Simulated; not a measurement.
# Ga2N2, PBE: a self-consistent calculation at fixed positions

Program: an electronic-structure code (development build), plane waves with its own PAW datasets. The cell is strained, with displaced atoms. It was generated, and needn't be a real material.

## Input

Lengths are in Å, energies in eV and positions fractional. Keys for the starting density, mixing and convergence are left out.

```yaml
crystal:
  lattice:
    - [-2.02572, -0.00316, 2.014181]
    - [2.040935, -0.005718, 2.029397]
    - [-0.002558, 4.034618, -0.008878]
  atoms:
    - { symbol: Ga, position: [0.903851, 0.029373, 0.505717] }
    - { symbol: Ga, position: [0.506577, 0.440181, 0.033622] }
    - { symbol: "N", position: [0.073946, 0.076139, 0.012436] }
    - { symbol: "N", position: [0.448576, 0.547622, 0.499775] }
kpoints:
  mp_grid: { grid: [6, 6, 5], shift: [0.5, 0.0, 0.0] }
magnetization:
  spin_polarized: false
scf:
  occupations: { method: fermi_dirac }
  lower_state_search: "off"
hamiltonian:
  pseudopotentials: { kind: paw }
  xc: pbe
basis:
  ecutwfc: 420
```

## Result

- Free energy: -8331.2314 eV per cell, -2082.8078 eV per atom (its zero depends on the PAW datasets)
- Energy extrapolated to zero smearing: -8331.2313 eV per cell
- Valence electrons: 36
- k-points at the start of the run: 90
- Spin: not polarised

Electrons near each atom are the smooth valence density's integral over a sphere (radii in Å: Ga 1.40, N 1.02). The spheres may overlap, only waves up to 11 Å⁻¹ are summed, and the values aren't ionic charges.

| Atom | Electrons |
|---|---|
| Ga 1 | 13.15 |
| Ga 2 | 13.88 |
| N 3 | 5.35 |
| N 4 | 5.20 |

Long-wave Fourier components of the smooth valence density, as its integral over the cell times exp(-iG·r), in electrons:

| h k l | d, Å | Re | Im |
|---|---|---|---|
| 0 0 1 | 4.035 | -0.22 | -2.13 |
| 0 1 0 | 2.878 | 0.24 | -5.46 |
| 1 0 0 | 2.857 | -1.70 | 2.78 |
| 0 1 -1 | 2.348 | -9.08 | -5.11 |
| 0 1 1 | 2.339 | -10.4 | -1.86 |
| 1 0 -1 | 2.334 | -8.78 | -6.19 |
| 1 0 1 | 2.329 | -9.15 | -2.82 |
| 1 -1 0 | 2.033 | 15.4 | 3.46 |
| 1 1 0 | 2.022 | 16.5 | 3.48 |
| 0 0 2 | 2.017 | 17.7 | -3.72 |
| 1 -1 1 | 1.817 | 0.86 | -9.40 |
| 1 -1 -1 | 1.815 | 2.27 | -6.92 |
| 1 1 -1 | 1.811 | -0.90 | -0.86 |
| 1 1 1 | 1.804 | -0.44 | -3.18 |

This state isn't known to be the ground state.
